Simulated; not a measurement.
# Be4Au, PBEsol with spin-orbit coupling: a self-consistent calculation at fixed positions

Program: an electronic-structure code (development build), plane waves with its own PAW datasets. The cell is a crystal's, with a point defect. It was generated, and needn't be a real material.

## Input

Lengths are in Å, energies in eV and positions fractional. Keys for the starting density, mixing and convergence are left out.

```yaml
crystal:
  lattice:
    - [0.027566, 3.167726, 3.165203]
    - [2.953516, 0.113625, 3.079144]
    - [3.076426, 3.204577, -0.009285]
  atoms:
    - { symbol: Be, position: [0.651051, 0.604998, 0.611444] }
    - { symbol: Be, position: [0.120802, 0.665249, 0.611259] }
    - { symbol: Be, position: [0.654479, 0.086914, 0.661798] }
    - { symbol: Au, position: [0.0614, 0.991388, 0.980352] }
    - { symbol: Be, position: [0.264329, 0.250569, 0.251893] }
kpoints:
  mp_grid: { grid: [5, 5, 5], shift: [0.0, 0.0, 0.5] }
magnetization:
  noncollinear: true
  spin_orbit: true
scf:
  occupations: { method: fermi_dirac }
hamiltonian:
  pseudopotentials: { kind: paw_fr }
  xc: pbesol
basis:
  ecutwfc: 420
```

## Result

- Free energy: -13404.3378 eV per cell, -2680.8676 eV per atom (its zero depends on the PAW datasets)
- Energy extrapolated to zero smearing: -13404.3119 eV per cell
- Valence electrons: 27
- k-points at the start of the run: 63
- Spin: spinor wavefunctions, with every site's spin moment under 0.01 μB

Electrons near each atom are the smooth valence density's integral over a sphere (radii in Å: Be 1.31, Au 1.40). The spheres may overlap, only waves up to 11 Å⁻¹ are summed, and the values aren't ionic charges.

| Atom | Electrons |
|---|---|
| Be 1 | 2.08 |
| Be 2 | 2.16 |
| Be 3 | 2.17 |
| Au 4 | 17.99 |
| Be 5 | 1.68 |

Long-wave Fourier components of the smooth valence density, as its integral over the cell times exp(-iG·r), in electrons:

| h k l | d, Å | Re | Im |
|---|---|---|---|
| 0 0 1 | 3.628 | 11.6 | 2.75 |
| 1 1 1 | 3.609 | 12.3 | -2.41 |
| 1 0 0 | 3.566 | 11.9 | -4.92 |
| 0 1 0 | 3.436 | 12.6 | 0.81 |
| 1 0 1 | 3.126 | 10.7 | -3.67 |
| 1 1 0 | 3.125 | 10.9 | -3.28 |
| 0 1 1 | 2.997 | 10.9 | 1.56 |
| 2 1 1 | 2.239 | 6.91 | -4.72 |
| 1 1 2 | 2.219 | 8.40 | -0.78 |
| 1 0 -1 | 2.199 | 7.25 | -3.98 |
| 0 1 -1 | 2.182 | 8.15 | -0.68 |
| 1 2 1 | 2.129 | 7.66 | -1.25 |
| 1 -1 0 | 2.112 | 6.95 | -3.29 |
| 2 1 2 | 1.912 | 5.72 | -2.85 |

This state isn't known to be the ground state.
